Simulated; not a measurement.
# VF3, PBE +U: a self-consistent calculation at fixed positions

Program: an electronic-structure code (development build), plane waves with its own PAW datasets. The cell is a known structure type with other elements put in, at an estimated volume. It was generated, and needn't be a real material.

## Input

Lengths are in Å, energies in eV and positions fractional. Keys for the starting density, mixing and convergence are left out.

```yaml
crystal:
  lattice:
    - [3.89533246, 0.0, 0.0]
    - [0.0, 3.89533246, 0.0]
    - [0.0, 0.0, 3.89533246]
  atoms:
    - { symbol: V, position: [0.0, 0.0, 0.0], spin: 2.0 }
    - { symbol: F, position: [0.5, 0.0, 0.0] }
    - { symbol: F, position: [0.0, 0.5, 0.0] }
    - { symbol: F, position: [0.0, 0.0, 0.5] }
kpoints:
  mp_grid: { grid: [5, 5, 5], shift: [0.5, 0.5, 0.5] }
magnetization:
  spin_polarized: true
scf:
  occupations: { method: fermi_dirac, width: 0.0258 }
hamiltonian:
  pseudopotentials: { kind: paw }
  xc: pbe
  hubbard:
    sites: [{ species: V, l: d, u_eff: 3.44 }]
    projectors: all-electron-ortho-atomic
basis:
  ecutwfc: 420
```

## Result

- Free energy: -5338.8227 eV per cell, -1334.7057 eV per atom (its zero depends on the PAW datasets)
- Energy extrapolated to zero smearing: -5338.8227 eV per cell
- Valence electrons: 34
- k-points at the start of the run: 63 (the crystal's symmetry wasn't imposed)
- Spin: collinear
- Total spin moment of the cell: about 2.0 μB

Electrons near each atom are the smooth valence density's integral over a sphere (radii in Å: V 1.40, F 0.96). The spheres may overlap, only waves up to 11 Å⁻¹ are summed, and the values aren't ionic charges. The spin moments are the program's own, from other spheres that don't overlap.

| Atom | Electrons | Spin moment, μB |
|---|---|---|
| V 1 | 12.70 | 1.54 |
| F 2 | 6.77 | 0.01 |
| F 3 | 6.77 | 0.01 |
| F 4 | 6.77 | 0.01 |

Eigenvalues of the Hubbard occupation matrices (spin up; spin down):

- V 1 3d: 0.11 0.18 0.18 0.99 0.99; 0.07 0.07 0.08 0.16 0.16

Long-wave Fourier components of the smooth valence density, as the integral over the cell of the density times exp(-iG·r), in electrons:

| h k l | d, Å | Re | Im |
|---|---|---|---|
| 0 0 1 | 3.895 | 15.5 | 0.00 |
| 0 1 0 | 3.895 | 15.5 | 0.00 |
| 1 0 0 | 3.895 | 15.5 | 0.00 |
| 0 1 1 | 2.754 | 2.37 | 0.00 |
| 0 1 -1 | 2.754 | 2.48 | 0.00 |
| 1 0 1 | 2.754 | 2.37 | 0.00 |
| 1 0 -1 | 2.754 | 2.48 | 0.00 |
| 1 1 0 | 2.754 | 2.48 | 0.00 |
| 1 -1 0 | 2.754 | 2.37 | 0.00 |
| 1 1 1 | 2.249 | -6.99 | 0.00 |
| 1 1 -1 | 2.249 | -6.91 | 0.00 |
| 1 -1 1 | 2.249 | -6.99 | 0.00 |
| 1 -1 -1 | 2.249 | -6.99 | 0.00 |
| 0 0 2 | 1.948 | 17.2 | 0.00 |

This state isn't known to be the ground state.
